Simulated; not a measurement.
# Er2BaNiO5, PBE: a self-consistent calculation at fixed positions

Program: an electronic-structure code (development build), plane waves with its own PAW datasets. The cell matches entry 1546945 of the Crystallography Open Database, at 0.975 times its volume per atom.

## Input

Lengths are in Å, energies in eV and positions fractional. Keys for the starting density, mixing and convergence are left out.

```yaml
crystal:
  lattice:
    - [0.0, 5.689568, 0.0]
    - [3.716021, 0.0, 0.0]
    - [1.858011, 2.844784, -5.594858]
  atoms:
    - { symbol: Er, position: [0.2031, 0.2031, 0.5938] }
    - { symbol: Er, position: [0.7969, 0.7969, 0.4062] }
    - { symbol: Ba, position: [0.5, 0.0, 0.0] }
    - { symbol: Ni, position: [0.0, 0.5, 0.0] }
    - { symbol: O, position: [0.3897, 0.6507, 0.6986] }
    - { symbol: O, position: [0.9117, 0.6507, 0.6986] }
    - { symbol: O, position: [0.6103, 0.3493, 0.3014] }
    - { symbol: O, position: [0.0883, 0.3493, 0.3014] }
    - { symbol: O, position: [0.0, 0.0, 0.0] }
kpoints:
  mp_grid: { grid: [4, 5, 3], shift: [0.5, 0.0, 0.0] }
magnetization:
  spin_polarized: false
scf:
  occupations: { method: cold, width: 0.052 }
  lower_state_search: "off"
hamiltonian:
  pseudopotentials: { kind: paw }
  xc: pbe
basis:
  ecutwfc: 420
```

## Result

- Free energy: -38807.1048 eV per cell, -4311.9005 eV per atom (its zero depends on the PAW datasets)
- Energy extrapolated to zero smearing: -38807.1048 eV per cell
- Valence electrons: 102
- k-points at the start of the run: 30
- Spin: not polarised

Electrons near each atom are the smooth valence density's integral over a sphere (radii in Å: Er 1.40, Ba 1.40, Ni 1.38, O 0.95). The spheres may overlap, only waves up to 11 Å⁻¹ are summed, and the values aren't ionic charges.

| Atom | Electrons |
|---|---|
| Er 1 | 20.23 |
| Er 2 | 20.23 |
| Ba 3 | 7.38 |
| Ni 4 | 18.17 |
| O 5 | 5.66 |
| O 6 | 5.66 |
| O 7 | 5.66 |
| O 8 | 5.66 |
| O 9 | 5.78 |

Long-wave Fourier components of the smooth valence density, as its integral over the cell times exp(-iG·r), in electrons:

| h k l | d, Å | Re | Im |
|---|---|---|---|
| 0 0 1 | 5.595 | -9.79 | 0.00 |
| 1 0 0 | 5.072 | 26.6 | 0.00 |
| 1 0 1 | 5.072 | 26.6 | 0.00 |
| 0 1 0 | 3.527 | -7.38 | 0.00 |
| 0 1 1 | 3.527 | -7.38 | 0.00 |
| 1 0 2 | 3.119 | -9.65 | 0.00 |
| 1 0 -1 | 3.119 | -9.65 | 0.00 |
| 1 1 1 | 3.111 | 15.8 | 0.00 |
| 1 -1 0 | 3.111 | 15.8 | 0.00 |
| 2 0 1 | 2.845 | 31.2 | 0.00 |
| 0 0 2 | 2.797 | 17.2 | 0.00 |
| 1 1 0 | 2.719 | -33.7 | 0.00 |
| 1 1 2 | 2.719 | -33.7 | 0.00 |
| 1 -1 1 | 2.719 | -33.7 | 0.00 |

This state isn't known to be the ground state.
